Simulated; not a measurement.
# V2Mn2Li2O8, r2SCAN: a self-consistent calculation at fixed positions

Program: an electronic-structure code (development build), plane waves with its own PAW datasets. The cell is a known structure type with other elements put in, at an estimated volume. It was generated, and needn't be a real material.

## Input

Lengths are in Å, energies in eV and positions fractional. Keys for the starting density, mixing and convergence are left out.

```yaml
crystal:
  lattice:
    - [0.0, 5.75272874, 0.0]
    - [5.59628651, 0.0, 0.0]
    - [2.79814325, 2.87636487, -4.33187446]
  atoms:
    - { symbol: V, position: [0.637, 0.387, 0.226] }
    - { symbol: V, position: [0.363, 0.613, 0.774] }
    - { symbol: Mn, position: [0.0, 0.0, 0.0] }
    - { symbol: Mn, position: [0.5, 0.0, 0.0] }
    - { symbol: Li, position: [0.0, 0.0, 0.5] }
    - { symbol: Li, position: [0.0, 0.5, 0.5] }
    - { symbol: O, position: [0.285, 0.275, 0.45] }
    - { symbol: O, position: [0.765, 0.275, 0.45] }
    - { symbol: O, position: [0.715, 0.725, 0.55] }
    - { symbol: O, position: [0.235, 0.725, 0.55] }
    - { symbol: O, position: [0.25, 0.23, 0.0] }
    - { symbol: O, position: [0.25, 0.77, 0.0] }
    - { symbol: O, position: [0.75, 0.23, 0.0] }
    - { symbol: O, position: [0.75, 0.77, 0.0] }
kpoints:
  mp_grid: { grid: [4, 4, 4], shift: [0.0, 0.0, 0.5] }
magnetization:
  spin_polarized: false
scf:
  occupations: { method: fermi_dirac, width: 0.0137 }
  lower_state_search: "off"
hamiltonian:
  pseudopotentials: { kind: paw }
  xc: r2scan
basis:
  ecutwfc: 500
```

## Result

- Free energy: -18608.3320 eV per cell, -1329.1666 eV per atom (its zero depends on the PAW datasets)
- Energy extrapolated to zero smearing: -18608.3299 eV per cell
- Valence electrons: 110
- k-points at the start of the run: 17
- Spin: not polarised

Electrons near each atom are the smooth valence density's integral over a sphere (radii in Å: V 1.40, Mn 1.40, Li 1.40, O 0.95). The spheres may overlap, only waves up to 11 Å⁻¹ are summed, and the values aren't ionic charges.

| Atom | Electrons |
|---|---|
| V 1 | 14.44 |
| V 2 | 14.44 |
| Mn 3 | 15.11 |
| Mn 4 | 15.11 |
| Li 5 | 3.38 |
| Li 6 | 3.38 |
| O 7 | 5.75 |
| O 8 | 5.75 |
| O 9 | 5.75 |
| O 10 | 5.75 |
| O 11 | 5.83 |
| O 12 | 5.83 |
| O 13 | 5.83 |
| O 14 | 5.83 |

Long-wave Fourier components of the smooth valence density, as its integral over the cell times exp(-iG·r), in electrons:

| h k l | d, Å | Re | Im |
|---|---|---|---|
| 1 0 0 | 4.793 | -10.3 | 0.00 |
| 1 0 1 | 4.793 | 10.3 | 0.00 |
| 0 1 0 | 4.701 | 8.76 | 0.00 |
| 0 1 1 | 4.701 | 8.76 | 0.00 |
| 0 0 1 | 4.332 | 23.9 | 0.00 |
| 1 -1 -1 | 2.943 | 16.2 | 0.00 |
| 1 1 0 | 2.943 | 16.2 | 0.00 |
| 1 1 2 | 2.943 | -16.2 | 0.00 |
| 1 -1 1 | 2.943 | -16.2 | 0.00 |
| 2 0 1 | 2.876 | 0.47 | 0.00 |
| 0 2 1 | 2.798 | 32.1 | 0.00 |
| 1 0 -1 | 2.581 | -14.8 | 0.00 |
| 1 0 2 | 2.581 | 14.8 | 0.00 |
| 0 1 2 | 2.566 | 35.9 | 0.00 |

This state isn't known to be the ground state.
